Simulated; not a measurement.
# O6Co2Sb4, r2SCAN: a self-consistent calculation at fixed positions

Program: an electronic-structure code (development build), plane waves with its own PAW datasets. The cell is a crystal's, with a point defect. It was generated, and needn't be a real material.

## Input

Lengths are in Å, energies in eV and positions fractional. Keys for the starting density, mixing and convergence are left out.

```yaml
crystal:
  lattice:
    - [4.986251, 4.700353, 0.003135]
    - [2.491468, -2.348418, 0.001222]
    - [1.577039, -0.000254, -11.059031]
  atoms:
    - { symbol: O, position: [0.373792, 0.688714, 0.478738] }
    - { symbol: Co, position: [0.841762, 0.665627, 0.495564], spin: 3.0 }
    - { symbol: O, position: [0.094051, 0.193283, 0.515181] }
    - { symbol: Co, position: [0.598048, 0.224436, 0.507595], spin: 3.0 }
    - { symbol: O, position: [0.40287, 0.784458, 0.311231] }
    - { symbol: O, position: [0.953371, 0.82463, 0.317657] }
    - { symbol: Sb, position: [0.124133, 0.351287, 0.261602] }
    - { symbol: Sb, position: [0.664555, 0.356412, 0.262443] }
    - { symbol: Sb, position: [0.059767, 0.244943, 0.712607] }
    - { symbol: Sb, position: [0.600128, 0.184048, 0.713322] }
    - { symbol: O, position: [0.353087, 0.675283, 0.64825] }
    - { symbol: O, position: [0.828664, 0.816284, 0.666802] }
kpoints:
  mp_grid: { grid: [3, 5, 2], shift: [0.5, 0.0, 0.0] }
magnetization:
  spin_polarized: true
scf:
  occupations: { method: fermi_dirac }
hamiltonian:
  pseudopotentials: { kind: paw }
  xc: r2scan
basis:
  ecutwfc: 500
```

## Result

- Free energy: -39654.2714 eV per cell, -3304.5226 eV per atom (its zero depends on the PAW datasets)
- Energy extrapolated to zero smearing: -39654.1801 eV per cell
- Valence electrons: 130
- k-points at the start of the run: 16
- Spin: collinear
- Total spin moment of the cell: about 5.0 μB

Electrons near each atom are the smooth valence density's integral over a sphere (radii in Å: O 0.95, Co 1.39, Sb 1.40). The spheres may overlap, only waves up to 11 Å⁻¹ are summed, and the values aren't ionic charges. The spin moments are the program's own, from other spheres that don't overlap.

| Atom | Electrons | Spin moment, μB |
|---|---|---|
| O 1 | 5.33 | 0.19 |
| Co 2 | 16.39 | 2.28 |
| O 3 | 5.46 | 0.10 |
| Co 4 | 16.60 | 1.98 |
| O 5 | 5.45 | -0.01 |
| O 6 | 5.68 | 0.05 |
| Sb 7 | 12.89 | 0.01 |
| Sb 8 | 12.89 | 0.05 |
| Sb 9 | 12.79 | 0.01 |
| Sb 10 | 13.22 | -0.01 |
| O 11 | 5.44 | 0.01 |
| O 12 | 5.71 | 0.02 |

Long-wave Fourier components of the smooth valence density, as its integral over the cell times exp(-iG·r), in electrons:

| h k l | d, Å | Re | Im |
|---|---|---|---|
| 0 0 1 | 11.060 | -64.6 | -1.59 |
| 1 0 0 | 6.808 | 0.54 | 19.1 |
| 1 0 1 | 6.066 | -0.08 | -16.9 |
| 1 0 -1 | 5.562 | 6.15 | -12.8 |
| 0 0 2 | 5.530 | -17.0 | -9.69 |
| 1 0 2 | 4.512 | -4.82 | 11.0 |
| 1 0 -2 | 4.102 | -8.93 | 8.93 |
| 0 0 3 | 3.687 | -0.38 | 9.58 |
| 2 0 0 | 3.404 | 7.66 | -18.7 |
| 0 1 0 | 3.402 | -9.23 | -18.4 |
| 1 0 3 | 3.382 | 5.61 | -11.6 |
| 2 0 1 | 3.346 | -3.86 | 4.29 |
| 0 1 1 | 3.344 | 9.16 | 12.4 |
| 2 0 -1 | 3.168 | -1.34 | -8.19 |

This state isn't known to be the ground state.
